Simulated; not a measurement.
# Ag2Cd4Ga2S8, a composed functional: a self-consistent calculation at fixed positions

Program: an electronic-structure code (development build), plane waves with its own PAW datasets. The cell is strained, with displaced atoms. It was generated, and needn't be a real material.

## Input

Lengths are in Å, energies in eV and positions fractional. Keys for the starting density, mixing and convergence are left out.

```yaml
crystal:
  lattice:
    - [7.970314, -0.01204, 0.057481]
    - [-0.010265, 7.075016, -0.099583]
    - [0.046619, -0.094732, 6.579734]
  atoms:
    - { symbol: Ag, position: [0.983452, 0.346821, 0.521319] }
    - { symbol: Ag, position: [0.506469, 0.666305, 0.000975] }
    - { symbol: Cd, position: [0.247806, 0.826678, 0.51398] }
    - { symbol: Cd, position: [0.242547, 0.170392, 0.018203] }
    - { symbol: Cd, position: [0.751877, 0.813836, 0.504113] }
    - { symbol: Cd, position: [0.757701, 0.178661, 0.001865] }
    - { symbol: Ga, position: [0.502599, 0.326067, 0.519939] }
    - { symbol: Ga, position: [0.000811, 0.683271, 0.014912] }
    - { symbol: S, position: [0.279122, 0.165197, 0.399958] }
    - { symbol: S, position: [0.224696, 0.823737, 0.893338] }
    - { symbol: S, position: [0.739583, 0.150766, 0.408198] }
    - { symbol: S, position: [0.750156, 0.832327, 0.896305] }
    - { symbol: S, position: [0.997884, 0.67801, 0.362309] }
    - { symbol: S, position: [0.499339, 0.315425, 0.872767] }
    - { symbol: S, position: [0.51668, 0.642542, 0.396602] }
    - { symbol: S, position: [0.998496, 0.35287, 0.899199] }
kpoints:
  mp_grid: { grid: [3, 3, 3], shift: [0.0, 0.0, 0.5] }
magnetization:
  spin_polarized: false
scf:
  occupations: { method: fermi_dirac }
  lower_state_search: "off"
hamiltonian:
  pseudopotentials: { kind: paw }
  xc:
    exchange: { pbe: { weight: 1.0, kappa: 0.778, mu: 0.2052 } }
    correlation: lyp
basis:
  ecutwfc: 420
```

## Result

- Free energy: -62871.5860 eV per cell, -3929.4741 eV per atom (its zero depends on the PAW datasets)
- Energy extrapolated to zero smearing: -62871.5859 eV per cell
- Valence electrons: 192
- k-points at the start of the run: 14
- Spin: not polarised

Electrons near each atom are the smooth valence density's integral over a sphere (radii in Å: Ag 1.40, Cd 1.40, Ga 1.40, S 1.32). The spheres may overlap, only waves up to 11 Å⁻¹ are summed, and the values aren't ionic charges.

| Atom | Electrons |
|---|---|
| Ag 1 | 18.05 |
| Ag 2 | 18.09 |
| Cd 3 | 18.77 |
| Cd 4 | 18.79 |
| Cd 5 | 18.97 |
| Cd 6 | 18.83 |
| Ga 7 | 12.17 |
| Ga 8 | 12.22 |
| S 9 | 5.39 |
| S 10 | 5.45 |
| S 11 | 5.39 |
| S 12 | 5.42 |
| S 13 | 5.50 |
| S 14 | 5.44 |
| S 15 | 5.42 |
| S 16 | 5.45 |

Long-wave Fourier components of the smooth valence density, as the integral over the cell of the density times exp(-iG·r), in electrons:

| h k l | d, Å | Re | Im |
|---|---|---|---|
| 1 0 0 | 7.970 | 1.69 | 3.56 |
| 0 1 0 | 7.073 | 3.14 | 1.84 |
| 0 0 1 | 6.577 | 0.07 | 2.52 |
| 1 -1 0 | 5.297 | -0.25 | 2.70 |
| 1 1 0 | 5.283 | 0.37 | -8.91 |
| 1 0 1 | 5.109 | -7.21 | -2.10 |
| 1 0 -1 | 5.038 | -5.71 | -1.27 |
| 0 1 -1 | 4.886 | 0.38 | -10.9 |
| 0 1 1 | 4.750 | 3.44 | -13.7 |
| 1 -1 1 | 4.189 | 5.43 | 0.39 |
| 1 1 -1 | 4.143 | 5.07 | -4.01 |
| 1 1 1 | 4.095 | 7.21 | 1.69 |
| 1 -1 -1 | 4.065 | 8.92 | 6.61 |
| 2 0 0 | 3.985 | -12.2 | 0.50 |

This state isn't known to be the ground state.
